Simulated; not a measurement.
# Rb4S6Os2, PBE: a self-consistent calculation at fixed positions

Program: an electronic-structure code (development build), plane waves with its own PAW datasets. The cell is a known structure type with other elements put in, then strained and with its atoms displaced. It was generated, and needn't be a real material.

## Input

Lengths are in Å, energies in eV and positions fractional. Keys for the starting density, mixing and convergence are left out.

```yaml
crystal:
  lattice:
    - [0.064023, 6.724302, -0.004574]
    - [6.65476, -3.30045, -0.017185]
    - [-1.085694, 3.356819, -7.853205]
  atoms:
    - { symbol: Rb, position: [0.576458, 0.794738, 0.643956] }
    - { symbol: Rb, position: [0.400636, 0.201583, 0.375531] }
    - { symbol: Rb, position: [0.806763, 0.424262, 0.822106] }
    - { symbol: Rb, position: [0.173123, 0.587401, 0.198605] }
    - { symbol: S, position: [0.123547, 0.823954, 0.603152] }
    - { symbol: S, position: [0.901184, 0.178284, 0.376184] }
    - { symbol: S, position: [0.28253, 0.329625, 0.765075] }
    - { symbol: S, position: [0.70407, 0.625478, 0.213541] }
    - { symbol: S, position: [0.231536, 0.008958, 0.007793] }
    - { symbol: S, position: [0.745628, 0.989498, 0.013139] }
    - { symbol: Os, position: [0.112484, 0.053332, 0.827062] }
    - { symbol: Os, position: [0.878657, 0.931101, 0.181985] }
kpoints:
  mp_grid: { grid: [3, 3, 3], shift: [0.0, 0.0, 0.5] }
magnetization:
  spin_polarized: false
scf:
  occupations: { method: fermi_dirac }
  lower_state_search: "off"
hamiltonian:
  pseudopotentials: { kind: paw }
  xc: pbe
basis:
  ecutwfc: 420
```

## Result

- Free energy: -41256.6204 eV per cell, -3438.0517 eV per atom (its zero depends on the PAW datasets)
- Energy extrapolated to zero smearing: -41256.4684 eV per cell
- Valence electrons: 104
- k-points at the start of the run: 14
- Spin: not polarised

Electrons near each atom are the smooth valence density's integral over a sphere (radii in Å: Rb 1.40, S 1.32, Os 1.40). The spheres may overlap, only waves up to 11 Å⁻¹ are summed, and the values aren't ionic charges.

| Atom | Electrons |
|---|---|
| Rb 1 | 7.46 |
| Rb 2 | 7.48 |
| Rb 3 | 7.46 |
| Rb 4 | 7.46 |
| S 5 | 5.47 |
| S 6 | 5.58 |
| S 7 | 5.84 |
| S 8 | 5.61 |
| S 9 | 5.77 |
| S 10 | 5.62 |
| Os 11 | 15.65 |
| Os 12 | 15.62 |

Long-wave Fourier components of the smooth valence density, as its integral over the cell times exp(-iG·r), in electrons:

| h k l | d, Å | Re | Im |
|---|---|---|---|
| 0 0 1 | 7.854 | 12.5 | -1.28 |
| 0 1 0 | 6.622 | 26.1 | 0.96 |
| 1 0 0 | 5.759 | 19.3 | -0.58 |
| 1 -1 1 | 5.685 | 17.3 | -0.79 |
| 1 0 1 | 5.525 | 25.4 | 1.09 |
| 1 -1 0 | 5.452 | 24.9 | -2.09 |
| 0 1 -1 | 5.447 | 1.64 | 0.18 |
| 0 1 1 | 4.750 | 15.2 | 1.10 |
| 1 0 -1 | 4.084 | 0.15 | 3.88 |
| 1 -1 2 | 4.060 | 0.08 | -1.20 |
| 0 0 2 | 3.927 | -21.4 | 0.13 |
| 1 0 2 | 3.841 | -1.15 | 0.72 |
| 1 -1 -1 | 3.813 | 0.22 | -0.84 |
| 1 1 0 | 3.720 | 4.49 | -1.33 |

This state isn't known to be the ground state.
